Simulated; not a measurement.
# GeCsZn3, r2SCAN: a self-consistent calculation at fixed positions

Program: an electronic-structure code (development build), plane waves with its own PAW datasets. The cell is disordered. It was generated, and needn't be a real material.

## Input

Lengths are in Å, energies in eV and positions fractional. Keys for the starting density, mixing and convergence are left out.

```yaml
crystal:
  lattice:
    - [5.68733, -0.311803, -0.099184]
    - [-0.705198, 4.525336, -0.947656]
    - [-0.402635, 0.450907, 5.091257]
  atoms:
    - { symbol: Ge, position: [0.041327, 0.19033, 0.299756] }
    - { symbol: Cs, position: [0.447855, 0.955772, 0.96174] }
    - { symbol: Zn, position: [0.029304, 0.332587, 0.792465] }
    - { symbol: Zn, position: [0.629851, 0.421579, 0.534236] }
    - { symbol: Zn, position: [0.889878, 0.637696, 0.17068] }
kpoints:
  mp_grid: { grid: [3, 4, 4], shift: [0.5, 0.5, 0.0] }
magnetization:
  spin_polarized: false
scf:
  occupations: { method: fermi_dirac }
hamiltonian:
  pseudopotentials: { kind: paw }
  xc: r2scan
basis:
  ecutwfc: 500
```

## Result

- Free energy: -19964.1978 eV per cell, -3992.8396 eV per atom (its zero depends on the PAW datasets)
- Energy extrapolated to zero smearing: -19964.1696 eV per cell
- Valence electrons: 59
- k-points at the start of the run: 24
- Spin: not polarised

Electrons near each atom are the smooth valence density's integral over a sphere (radii in Å: Ge 1.40, Cs 1.40, Zn 1.40). The spheres may overlap, only waves up to 11 Å⁻¹ are summed, and the values aren't ionic charges.

| Atom | Electrons |
|---|---|
| Ge 1 | 12.88 |
| Cs 2 | 6.72 |
| Zn 3 | 11.17 |
| Zn 4 | 11.03 |
| Zn 5 | 11.25 |

Long-wave Fourier components of the smooth valence density, as its integral over the cell times exp(-iG·r), in electrons:

| h k l | d, Å | Re | Im |
|---|---|---|---|
| 1 0 0 | 5.538 | 17.4 | 7.41 |
| 0 0 1 | 5.059 | -0.50 | -7.01 |
| 0 1 0 | 4.545 | -11.0 | -15.3 |
| 1 0 -1 | 3.991 | 1.71 | 5.17 |
| 1 -1 0 | 3.949 | 1.32 | -1.16 |
| 0 1 -1 | 3.618 | 1.41 | 13.4 |
| 1 0 1 | 3.523 | 8.11 | -13.9 |
| 1 1 0 | 3.196 | -7.57 | -19.9 |
| 0 1 1 | 3.185 | 10.6 | 5.37 |
| 1 -1 1 | 3.147 | -14.0 | -5.03 |
| 1 -1 -1 | 3.080 | -1.93 | 11.9 |
| 1 1 -1 | 2.924 | -15.0 | 0.84 |
| 2 0 0 | 2.769 | 18.4 | -6.02 |
| 2 -1 0 | 2.626 | 16.7 | 14.6 |

This state isn't known to be the ground state.
